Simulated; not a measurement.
# Ni2Si2La, r2SCAN with spin-orbit coupling: a self-consistent calculation at fixed positions

Program: an electronic-structure code (development build), plane waves with its own PAW datasets. The cell is a known structure type with other elements put in, at an estimated volume. It was generated, and needn't be a real material.

## Input

Lengths are in Å, energies in eV and positions fractional. Keys for the starting density, mixing and convergence are left out.

```yaml
crystal:
  lattice:
    - [0.0, 4.135836, 0.0]
    - [4.135836, 0.0, 0.0]
    - [2.067918, 2.067918, -4.784386]
  atoms:
    - { symbol: Ni, position: [0.75, 0.25, 0.5], spin: 2, spin_axis: [0.36878, 0.36878, -0.85323] }
    - { symbol: Ni, position: [0.25, 0.75, 0.5], spin: 2, spin_axis: [0.36878, 0.36878, -0.85323] }
    - { symbol: Si, position: [0.375, 0.375, 0.25] }
    - { symbol: Si, position: [0.625, 0.625, 0.75] }
    - { symbol: La, position: [0.0, 0.0, 0.0] }
kpoints:
  mp_grid: { grid: [5, 5, 4], shift: [0.5, 0.5, 0.5] }
magnetization:
  noncollinear: true
  spin_orbit: true
scf:
  occupations: { method: gaussian, width: 0.0648 }
hamiltonian:
  pseudopotentials: { kind: paw_fr }
  xc: r2scan
basis:
  ecutwfc: 500
```

## Result

- Free energy: -19219.7378 eV per cell, -3843.9476 eV per atom (its zero depends on the PAW datasets)
- Energy extrapolated to zero smearing: -19219.7343 eV per cell
- Valence electrons: 55
- k-points at the start of the run: 30
- Spin: spinor wavefunctions, with every site's spin moment under 0.01 μB

Electrons near each atom are the smooth valence density's integral over a sphere (radii in Å: Ni 1.38, Si 1.40, La 1.40). The spheres may overlap, only waves up to 11 Å⁻¹ are summed, and the values aren't ionic charges.

| Atom | Electrons |
|---|---|
| Ni 1 | 17.82 |
| Ni 2 | 17.82 |
| Si 3 | 3.63 |
| Si 4 | 3.63 |
| La 5 | 8.33 |

Long-wave Fourier components of the smooth valence density, as its integral over the cell times exp(-iG·r), in electrons:

| h k l | d, Å | Re | Im |
|---|---|---|---|
| 0 0 1 | 4.784 | -24.9 | 0.00 |
| 0 1 0 | 3.796 | 3.02 | 0.00 |
| 0 1 1 | 3.796 | 3.02 | 0.00 |
| 1 0 0 | 3.796 | 3.02 | 0.00 |
| 1 0 1 | 3.796 | 3.02 | 0.00 |
| 1 1 1 | 2.925 | -21.2 | 0.00 |
| 1 -1 0 | 2.925 | -21.2 | 0.00 |
| 0 1 2 | 2.526 | 3.60 | 0.00 |
| 0 1 -1 | 2.526 | 3.61 | 0.00 |
| 1 0 2 | 2.526 | 3.60 | 0.00 |
| 1 0 -1 | 2.526 | 3.61 | 0.00 |
| 1 1 0 | 2.495 | 27.4 | 0.00 |
| 1 1 2 | 2.495 | 27.4 | 0.00 |
| 1 -1 1 | 2.495 | 27.4 | 0.00 |

This state isn't known to be the ground state.
